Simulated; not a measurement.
# Cu2Se4, a composed functional: a self-consistent calculation at fixed positions

Program: an electronic-structure code (development build), plane waves with its own PAW datasets. The cell matches entry 1537329 of the Crystallography Open Database, at 0.979 times its volume per atom.

## Input

Lengths are in Å, energies in eV and positions fractional. Keys for the starting density, mixing and convergence are left out.

```yaml
crystal:
  lattice:
    - [5.0665301, 0.0, 0.0]
    - [0.0, 6.24703261, 0.0]
    - [0.0, 0.0, 3.78475657]
  atoms:
    - { symbol: Cu, position: [0.0, 0.0, 0.0], spin: 1.0 }
    - { symbol: Cu, position: [0.5, 0.5, 0.5], spin: 1.0 }
    - { symbol: Se, position: [0.176, 0.387, 0.0] }
    - { symbol: Se, position: [0.824, 0.613, 0.0] }
    - { symbol: Se, position: [0.676, 0.113, 0.5] }
    - { symbol: Se, position: [0.324, 0.887, 0.5] }
kpoints:
  mp_grid: { grid: [2, 2, 3], shift: [0, 0, 0] }
magnetization:
  spin_polarized: true
scf:
  occupations: { method: fermi_dirac, width: 0.0127 }
hamiltonian:
  pseudopotentials: { kind: paw }
  xc: { preset: r2scan0, exx: 0.346 }
basis:
  ecutwfc: 500
```

## Result

The hybrid ran on the mesh above. Its free energy and density were then corrected to a 4×3×5 mesh, by adding the change that an r2SCAN run showed between the two meshes.

- Free energy: -35165.5703 eV per cell, -5860.9284 eV per atom (its zero depends on the PAW datasets)
- Valence electrons: 102
- Spin: collinear
- Total spin moment of the cell: about 0.3 μB

Electrons near each atom are the smooth valence density's integral over a sphere (radii in Å: Cu 1.40, Se 1.40). The spheres may overlap, only waves up to 11 Å⁻¹ are summed, and the values aren't ionic charges. The spin moments are the program's own, from other spheres that don't overlap.

| Atom | Electrons | Spin moment, μB |
|---|---|---|
| Cu 1 | 18.47 | 0.10 |
| Cu 2 | 18.48 | 0.05 |
| Se 3 | 15.08 | 0.03 |
| Se 4 | 15.08 | 0.03 |
| Se 5 | 15.06 | 0.07 |
| Se 6 | 15.06 | 0.07 |

Long-wave Fourier components of the smooth valence density, as its integral over the cell times exp(-iG·r), in electrons:

| h k l | d, Å | Re | Im |
|---|---|---|---|
| 0 1 0 | 6.247 | -0.03 | 0.00 |
| 1 1 0 | 3.935 | 15.3 | 0.00 |
| 1 -1 0 | 3.935 | 15.3 | 0.00 |
| 0 0 1 | 3.785 | 0.03 | 0.00 |
| 0 1 1 | 3.237 | -4.15 | 0.00 |
| 0 1 -1 | 3.237 | -4.15 | 0.00 |
| 0 2 0 | 3.123 | 36.5 | 0.00 |
| 1 0 1 | 3.032 | 48.9 | 0.00 |
| 1 0 -1 | 3.032 | 48.9 | 0.00 |
| 1 1 1 | 2.728 | -23.5 | 0.00 |
| 1 1 -1 | 2.728 | -23.5 | 0.00 |
| 1 -1 1 | 2.728 | 23.5 | 0.00 |
| 1 -1 -1 | 2.728 | 23.5 | 0.00 |
| 1 2 0 | 2.659 | 35.3 | 0.00 |

This state isn't known to be the ground state.
